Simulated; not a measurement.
# Lu2Ti2N4, PBE with spin-orbit coupling: a self-consistent calculation at fixed positions

Program: an electronic-structure code (development build), plane waves with its own PAW datasets. The cell is a known structure type with other elements put in, then strained and with its atoms displaced. It was generated, and needn't be a real material.

## Input

Lengths are in Å, energies in eV and positions fractional. Keys for the starting density, mixing and convergence are left out.

```yaml
crystal:
  lattice:
    - [3.885547, -0.014784, -0.085727]
    - [-0.013572, 3.76944, 0.109584]
    - [-0.164267, 0.228739, 7.336429]
  atoms:
    - { symbol: Lu, position: [0.027904, 0.033713, 0.831269] }
    - { symbol: Lu, position: [0.612825, 0.517649, 0.166451] }
    - { symbol: Ti, position: [0.099579, 0.0633, 0.410076], spin: 1, spin_axis: [-0.02237, 0.03116, 0.99926] }
    - { symbol: Ti, position: [0.577084, 0.452813, 0.585945], spin: 1, spin_axis: [-0.02237, 0.03116, 0.99926] }
    - { symbol: "N", position: [0.580711, 0.053815, 0.459038] }
    - { symbol: "N", position: [0.0852, 0.461925, 0.539323] }
    - { symbol: "N", position: [0.103166, 0.95561, 0.17539] }
    - { symbol: "N", position: [0.646456, 0.483922, 0.848477] }
kpoints:
  mp_grid: { grid: [5, 5, 3], shift: [0.0, 0.0, 0.5] }
magnetization:
  noncollinear: true
  spin_orbit: true
scf:
  occupations: { method: fermi_dirac }
hamiltonian:
  pseudopotentials: { kind: paw_fr }
  xc: pbe
basis:
  ecutwfc: 420
```

## Result

- Free energy: -36042.8563 eV per cell, -4505.3570 eV per atom (its zero depends on the PAW datasets)
- Energy extrapolated to zero smearing: -36042.7874 eV per cell
- Valence electrons: 94
- k-points at the start of the run: 75
- Spin: spinor wavefunctions, with every site's spin moment under 0.01 μB

Electrons near each atom are the smooth valence density's integral over a sphere (radii in Å: Lu 1.40, Ti 1.40, N 1.02). The spheres may overlap, only waves up to 11 Å⁻¹ are summed, and the values aren't ionic charges.

| Atom | Electrons |
|---|---|
| Lu 1 | 22.88 |
| Lu 2 | 22.83 |
| Ti 3 | 12.51 |
| Ti 4 | 12.25 |
| N 5 | 5.10 |
| N 6 | 5.09 |
| N 7 | 4.86 |
| N 8 | 4.84 |

Long-wave Fourier components of the smooth valence density, as its integral over the cell times exp(-iG·r), in electrons:

| h k l | d, Å | Re | Im |
|---|---|---|---|
| 0 0 1 | 7.321 | 0.13 | -0.47 |
| 1 0 0 | 3.883 | 4.49 | 8.96 |
| 0 1 0 | 3.764 | -0.86 | -9.36 |
| 0 0 2 | 3.661 | -8.51 | 0.54 |
| 1 0 -1 | 3.494 | -2.53 | -11.8 |
| 0 1 1 | 3.432 | 5.41 | 21.6 |
| 1 0 1 | 3.369 | 7.61 | 23.7 |
| 0 1 -1 | 3.269 | -6.20 | -9.14 |
| 1 0 -2 | 2.724 | -16.0 | -31.7 |
| 1 -1 0 | 2.710 | 38.9 | -17.3 |
| 0 1 2 | 2.707 | 4.68 | 33.0 |
| 1 1 0 | 2.695 | 35.9 | -25.0 |
| 1 0 2 | 2.607 | 8.58 | 23.4 |
| 1 -1 -1 | 2.605 | 18.7 | -5.50 |

This state isn't known to be the ground state.
